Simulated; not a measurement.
# Fe4Na4O7, r2SCAN: a self-consistent calculation at fixed positions

Program: an electronic-structure code (development build), plane waves with its own PAW datasets. The cell is a crystal's, with a point defect. It was generated, and needn't be a real material.

## Input

Lengths are in Å, energies in eV and positions fractional. Keys for the starting density, mixing and convergence are left out.

```yaml
crystal:
  lattice:
    - [5.70893, 0.006293, 0.010634]
    - [0.007917, 7.161222, 0.020458]
    - [0.010081, 0.015415, 5.418889]
  atoms:
    - { symbol: Fe, position: [0.048792, 0.120743, 0.020988] }
    - { symbol: Fe, position: [0.924292, 0.87688, 0.505875] }
    - { symbol: Fe, position: [0.470649, 0.635292, 0.480808] }
    - { symbol: Fe, position: [0.542701, 0.375695, 0.994116] }
    - { symbol: Na, position: [0.415436, 0.176648, 0.473558] }
    - { symbol: Na, position: [0.579788, 0.839686, 0.988062] }
    - { symbol: Na, position: [0.078897, 0.655804, 0.000927] }
    - { symbol: Na, position: [0.912019, 0.334262, 0.508438] }
    - { symbol: O, position: [0.044882, 0.108215, 0.354324] }
    - { symbol: O, position: [0.443866, 0.570666, 0.839334] }
    - { symbol: O, position: [0.531627, 0.423128, 0.344675] }
    - { symbol: O, position: [0.373876, 0.15715, 0.918995] }
    - { symbol: O, position: [0.63957, 0.860763, 0.453326] }
    - { symbol: O, position: [0.100016, 0.6549, 0.457064] }
    - { symbol: O, position: [0.874714, 0.352232, 0.933793] }
kpoints:
  mp_grid: { grid: [3, 3, 4], shift: [0.5, 0.5, 0.0] }
magnetization:
  spin_polarized: false
scf:
  occupations: { method: fermi_dirac }
  lower_state_search: "off"
hamiltonian:
  pseudopotentials: { kind: paw }
  xc: r2scan
total_charge: 1
basis:
  ecutwfc: 500
```

## Result

- Free energy: -27878.7872 eV per cell, -1858.5858 eV per atom (its zero depends on the PAW datasets)
- Energy extrapolated to zero smearing: -27878.6150 eV per cell
- Valence electrons: 141
- k-points at the start of the run: 19
- Spin: not polarised

Electrons near each atom are the smooth valence density's integral over a sphere (radii in Å: Fe 1.40, Na 1.40, O 0.95). The spheres may overlap, only waves up to 11 Å⁻¹ are summed, and the values aren't ionic charges.

| Atom | Electrons |
|---|---|
| Fe 1 | 15.85 |
| Fe 2 | 16.48 |
| Fe 3 | 16.27 |
| Fe 4 | 16.55 |
| Na 5 | 8.52 |
| Na 6 | 8.28 |
| Na 7 | 8.25 |
| Na 8 | 8.55 |
| O 9 | 5.68 |
| O 10 | 5.69 |
| O 11 | 5.72 |
| O 12 | 5.58 |
| O 13 | 5.74 |
| O 14 | 5.53 |
| O 15 | 5.57 |

Long-wave Fourier components of the smooth valence density, as its integral over the cell times exp(-iG·r), in electrons:

| h k l | d, Å | Re | Im |
|---|---|---|---|
| 0 1 0 | 7.161 | -5.34 | -3.97 |
| 1 0 0 | 5.709 | -5.74 | 2.11 |
| 0 0 1 | 5.419 | -4.30 | -5.22 |
| 1 1 0 | 4.469 | 23.1 | -2.53 |
| 1 -1 0 | 4.459 | 29.4 | 3.34 |
| 0 1 1 | 4.333 | -5.13 | -27.0 |
| 0 1 -1 | 4.309 | -1.83 | -18.9 |
| 1 0 1 | 3.938 | -2.94 | -9.06 |
| 1 0 -1 | 3.923 | -2.07 | -1.94 |
| 0 2 0 | 3.581 | -13.0 | -3.68 |
| 1 1 1 | 3.459 | 0.61 | -12.1 |
| 1 -1 -1 | 3.444 | -4.37 | -2.45 |
| 1 -1 1 | 3.442 | -5.27 | -14.9 |
| 1 1 -1 | 3.437 | 1.70 | -5.17 |

This state isn't known to be the ground state.
